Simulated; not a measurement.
# K2OsO2Cl4, r2SCAN: a self-consistent calculation at fixed positions

Program: an electronic-structure code (development build), plane waves with its own PAW datasets. The cell matches entry 2310430 of the Crystallography Open Database, at 0.990 times its volume per atom.

## Input

Lengths are in Å, energies in eV and positions fractional. Keys for the starting density, mixing and convergence are left out.

```yaml
crystal:
  lattice:
    - [-3.4835397, 3.4835397, 4.36102695]
    - [3.4835397, -3.4835397, 4.36102695]
    - [3.4835397, 3.4835397, -4.36102695]
  atoms:
    - { symbol: K, position: [0.75, 0.25, 0.5] }
    - { symbol: K, position: [0.25, 0.75, 0.5] }
    - { symbol: Os, position: [0.0, 0.0, 0.0] }
    - { symbol: O, position: [0.1999, 0.1999, 0.0] }
    - { symbol: O, position: [0.8001, 0.8001, 0.0] }
    - { symbol: Cl, position: [0.2406, 0.2406, 0.4812] }
    - { symbol: Cl, position: [0.2406, 0.7594, 0.0] }
    - { symbol: Cl, position: [0.7594, 0.7594, 0.5188] }
    - { symbol: Cl, position: [0.7594, 0.2406, 0.0] }
kpoints:
  mp_grid: { grid: [4, 4, 4], shift: [0.5, 0.5, 0.5] }
magnetization:
  spin_polarized: false
scf:
  occupations: { method: fermi_dirac }
  lower_state_search: "off"
hamiltonian:
  pseudopotentials: { kind: paw }
  xc: r2scan
basis:
  ecutwfc: 500
```

## Result

- Free energy: -19961.9361 eV per cell, -2217.9929 eV per atom (its zero depends on the PAW datasets)
- Energy extrapolated to zero smearing: -19961.9360 eV per cell
- Valence electrons: 74
- k-points at the start of the run: 11
- Spin: not polarised

Electrons near each atom are the smooth valence density's integral over a sphere (radii in Å: K 1.40, Os 1.40, O 0.95, Cl 1.28). The spheres may overlap, only waves up to 11 Å⁻¹ are summed, and the values aren't ionic charges.

| Atom | Electrons |
|---|---|
| K 1 | 7.80 |
| K 2 | 7.80 |
| Os 3 | 15.87 |
| O 4 | 5.68 |
| O 5 | 5.68 |
| Cl 6 | 6.28 |
| Cl 7 | 6.28 |
| Cl 8 | 6.28 |
| Cl 9 | 6.28 |

Long-wave Fourier components of the smooth valence density, as its integral over the cell times exp(-iG·r), in electrons:

| h k l | d, Å | Re | Im |
|---|---|---|---|
| 0 1 0 | 5.444 | 17.7 | 0.00 |
| 0 1 -1 | 5.444 | 17.7 | 0.00 |
| 1 0 0 | 5.444 | 17.7 | 0.00 |
| 1 0 -1 | 5.444 | 17.7 | 0.00 |
| 0 0 1 | 4.926 | 9.53 | 0.00 |
| 1 -1 0 | 4.926 | 9.53 | 0.00 |
| 1 1 -1 | 4.361 | 10.6 | 0.00 |
| 1 -1 1 | 3.483 | 14.3 | 0.00 |
| 1 -1 -1 | 3.483 | 14.3 | 0.00 |
| 1 1 0 | 3.265 | 12.8 | 0.00 |
| 1 1 -2 | 3.265 | 12.8 | 0.00 |
| 0 2 -1 | 3.265 | 12.8 | 0.00 |
| 2 0 -1 | 3.265 | 12.8 | 0.00 |
| 1 -2 1 | 2.934 | 10.5 | 0.00 |

This state isn't known to be the ground state.
